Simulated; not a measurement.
# LaBAl2Ru2, PBE: a self-consistent calculation at fixed positions

Program: an electronic-structure code (development build), plane waves with its own PAW datasets. The cell matches entry 4315144 of the Crystallography Open Database, at 1.029 times its volume per atom.

## Input

Lengths are in Å, energies in eV and positions fractional. Keys for the starting density, mixing and convergence are left out.

```yaml
crystal:
  lattice:
    - [4.250903, 0.0, 0.0]
    - [0.0, 4.250903, 0.0]
    - [0.0, 0.0, 5.715624]
  atoms:
    - { symbol: La, position: [0.0, 0.0, 0.5] }
    - { symbol: B, position: [0.0, 0.0, 0.0] }
    - { symbol: Al, position: [0.5, 0.5, 0.2537] }
    - { symbol: Al, position: [0.5, 0.5, 0.7463] }
    - { symbol: Ru, position: [0.0, 0.5, 0.0] }
    - { symbol: Ru, position: [0.5, 0.0, 0.0] }
kpoints:
  mp_grid: { grid: [4, 4, 3], shift: [0.0, 0.0, 0.5] }
magnetization:
  spin_polarized: false
scf:
  occupations: { method: fermi_dirac }
  lower_state_search: "off"
hamiltonian:
  pseudopotentials: { kind: paw }
  xc: pbe
basis:
  ecutwfc: 420
```

## Result

- Free energy: -19242.1208 eV per cell, -3207.0201 eV per atom (its zero depends on the PAW datasets)
- Energy extrapolated to zero smearing: -19242.0688 eV per cell
- Valence electrons: 52
- k-points at the start of the run: 12
- Spin: not polarised

Electrons near each atom are the smooth valence density's integral over a sphere (radii in Å: La 1.40, B 1.15, Al 1.40, Ru 1.40). The spheres may overlap, only waves up to 11 Å⁻¹ are summed, and the values aren't ionic charges.

| Atom | Electrons |
|---|---|
| La 1 | 8.21 |
| B 2 | 3.05 |
| Al 3 | 2.34 |
| Al 4 | 2.34 |
| Ru 5 | 15.39 |
| Ru 6 | 15.39 |

Long-wave Fourier components of the smooth valence density, as its integral over the cell times exp(-iG·r), in electrons:

| h k l | d, Å | Re | Im |
|---|---|---|---|
| 0 0 1 | 5.716 | 21.9 | 0.00 |
| 0 1 0 | 4.251 | 5.68 | 0.00 |
| 1 0 0 | 4.251 | 5.68 | 0.00 |
| 0 1 1 | 3.411 | -3.22 | 0.00 |
| 0 1 -1 | 3.411 | -3.22 | 0.00 |
| 1 0 1 | 3.411 | -3.22 | 0.00 |
| 1 0 -1 | 3.411 | -3.22 | 0.00 |
| 1 1 0 | 3.006 | -13.0 | 0.00 |
| 1 -1 0 | 3.006 | -13.0 | 0.00 |
| 0 0 2 | 2.858 | 22.3 | 0.00 |
| 1 1 1 | 2.660 | -19.1 | 0.00 |
| 1 1 -1 | 2.660 | -19.1 | 0.00 |
| 1 -1 1 | 2.660 | -19.1 | 0.00 |
| 1 -1 -1 | 2.660 | -19.1 | 0.00 |

This state isn't known to be the ground state.
